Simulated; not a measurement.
# Sn2Ge3Ag2, PBEsol with spin-orbit coupling: a self-consistent calculation at fixed positions

Program: an electronic-structure code (development build), plane waves with its own PAW datasets. The cell is a crystal's, with a point defect. It was generated, and needn't be a real material.

## Input

Lengths are in Å, energies in eV and positions fractional. Keys for the starting density, mixing and convergence are left out.

```yaml
crystal:
  lattice:
    - [4.699678, -0.008199, 0.018107]
    - [-2.356939, 4.082059, -0.023202]
    - [0.028253, -0.025492, 7.347548]
  atoms:
    - { symbol: Sn, position: [0.329105, 0.665811, 0.269887] }
    - { symbol: Sn, position: [0.668188, 0.347301, 0.779031] }
    - { symbol: Ge, position: [0.01268, 0.997183, 0.002551] }
    - { symbol: Ge, position: [0.998008, 0.005685, 0.501467] }
    - { symbol: Ag, position: [0.345498, 0.663773, 0.682729] }
    - { symbol: Ag, position: [0.652212, 0.336601, 0.185757] }
    - { symbol: Ge, position: [0.545308, 0.411955, 0.48167] }
kpoints:
  mp_grid: { grid: [5, 5, 3], shift: [0.5, 0.0, 0.0] }
magnetization:
  noncollinear: true
  spin_orbit: true
scf:
  occupations: { method: cold, width: 0.0823 }
hamiltonian:
  pseudopotentials: { kind: paw_fr }
  xc: pbesol
basis:
  ecutwfc: 420
```

## Result

- Free energy: -39709.2467 eV per cell, -5672.7495 eV per atom (its zero depends on the PAW datasets)
- Energy extrapolated to zero smearing: -39709.2466 eV per cell
- Valence electrons: 108
- k-points at the start of the run: 38
- Spin: spinor wavefunctions, with every site's spin moment under 0.01 μB

Electrons near each atom are the smooth valence density's integral over a sphere (radii in Å: Sn 1.40, Ge 1.40, Ag 1.40). The spheres may overlap, only waves up to 11 Å⁻¹ are summed, and the values aren't ionic charges.

| Atom | Electrons |
|---|---|
| Sn 1 | 12.35 |
| Sn 2 | 12.42 |
| Ge 3 | 12.55 |
| Ge 4 | 12.93 |
| Ag 5 | 18.24 |
| Ag 6 | 18.28 |
| Ge 7 | 13.83 |

Long-wave Fourier components of the smooth valence density, as its integral over the cell times exp(-iG·r), in electrons:

| h k l | d, Å | Re | Im |
|---|---|---|---|
| 0 0 1 | 7.347 | -12.5 | -1.81 |
| 1 -1 0 | 4.078 | 7.85 | -9.44 |
| 0 1 0 | 4.078 | -13.7 | -5.63 |
| 1 0 0 | 4.066 | -15.4 | 2.20 |
| 0 0 2 | 3.674 | -5.63 | -13.3 |
| 1 -1 1 | 3.581 | -15.3 | -6.73 |
| 0 1 -1 | 3.576 | 15.9 | -6.38 |
| 1 0 1 | 3.562 | 15.2 | 9.02 |
| 0 1 1 | 3.555 | 1.43 | -5.48 |
| 1 0 -1 | 3.553 | 4.43 | 6.59 |
| 1 -1 -1 | 3.550 | 1.26 | -6.29 |
| 1 -1 2 | 2.743 | 40.0 | -0.73 |
| 0 1 -2 | 2.739 | 24.5 | -9.28 |
| 1 0 2 | 2.730 | 23.9 | 7.09 |

This state isn't known to be the ground state.
